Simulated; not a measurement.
# S8Bi5Tl, r2SCAN: a self-consistent calculation at fixed positions

Program: an electronic-structure code (development build), plane waves with its own PAW datasets. The cell is a known structure type with other elements put in, then strained and with its atoms displaced. It was generated, and needn't be a real material.

## Input

Lengths are in Å, energies in eV and positions fractional. Keys for the starting density, mixing and convergence are left out.

```yaml
crystal:
  lattice:
    - [-0.079973, 3.776967, -0.021431]
    - [9.500539, -2.096515, -0.064156]
    - [2.365264, 0.001084, -9.046939]
  atoms:
    - { symbol: S, position: [0.901491, 0.855729, 0.653428] }
    - { symbol: S, position: [0.069236, 0.142383, 0.339182] }
    - { symbol: Bi, position: [0.80305, 0.593508, 0.824337] }
    - { symbol: Bi, position: [0.161959, 0.393665, 0.16271] }
    - { symbol: S, position: [0.665933, 0.346739, 0.989934] }
    - { symbol: S, position: [0.330386, 0.650386, 0.999767] }
    - { symbol: Bi, position: [0.174717, 0.308351, 0.514915] }
    - { symbol: Bi, position: [0.855022, 0.684808, 0.483501] }
    - { symbol: S, position: [0.582943, 0.167297, 0.681033] }
    - { symbol: S, position: [0.410356, 0.825687, 0.310424] }
    - { symbol: S, position: [0.254338, 0.52922, 0.6351] }
    - { symbol: S, position: [0.759539, 0.485142, 0.33301] }
    - { symbol: Bi, position: [0.507034, 0.002359, 0.510646] }
    - { symbol: Tl, position: [0.01474, 0.002687, 0.998429] }
kpoints:
  mp_grid: { grid: [5, 2, 2], shift: [0.0, 0.5, 0.5] }
magnetization:
  spin_polarized: false
scf:
  occupations: { method: methfessel_paxton, width: 0.0158 }
  lower_state_search: "off"
hamiltonian:
  pseudopotentials: { kind: paw }
  xc: r2scan
basis:
  ecutwfc: 500
```

## Result

- Free energy: -80759.1279 eV per cell, -5768.5091 eV per atom (its zero depends on the PAW datasets)
- Energy extrapolated to zero smearing: -80759.1279 eV per cell
- Valence electrons: 136
- k-points at the start of the run: 10
- Spin: not polarised

Electrons near each atom are the smooth valence density's integral over a sphere (radii in Å: S 1.32, Bi 1.40, Tl 1.40). The spheres may overlap, only waves up to 11 Å⁻¹ are summed, and the values aren't ionic charges.

| Atom | Electrons |
|---|---|
| S 1 | 5.66 |
| S 2 | 5.61 |
| Bi 3 | 12.93 |
| Bi 4 | 12.95 |
| S 5 | 5.51 |
| S 6 | 5.42 |
| Bi 7 | 12.92 |
| Bi 8 | 12.99 |
| S 9 | 5.48 |
| S 10 | 5.37 |
| S 11 | 5.60 |
| S 12 | 5.47 |
| Bi 13 | 13.02 |
| Tl 14 | 11.08 |

Long-wave Fourier components of the smooth valence density, as its integral over the cell times exp(-iG·r), in electrons:

| h k l | d, Å | Re | Im |
|---|---|---|---|
| 0 1 0 | 9.127 | -12.1 | -0.87 |
| 0 0 1 | 9.027 | -21.5 | 0.83 |
| 0 1 1 | 7.465 | -18.1 | -0.60 |
| 0 1 -1 | 5.716 | 2.27 | -1.61 |
| 0 2 1 | 4.582 | 30.4 | 4.29 |
| 0 2 0 | 4.564 | 10.3 | -1.76 |
| 0 1 2 | 4.544 | 1.83 | -2.28 |
| 0 0 2 | 4.514 | 26.6 | -2.36 |
| 0 2 2 | 3.732 | 17.7 | -0.73 |
| 1 -1 0 | 3.729 | 9.54 | -0.79 |
| 0 2 -1 | 3.703 | -4.27 | 0.25 |
| 0 1 -2 | 3.682 | 23.7 | 0.11 |
| 1 0 0 | 3.664 | 13.5 | -0.04 |
| 1 -1 -1 | 3.498 | -9.21 | -0.51 |

This state isn't known to be the ground state.
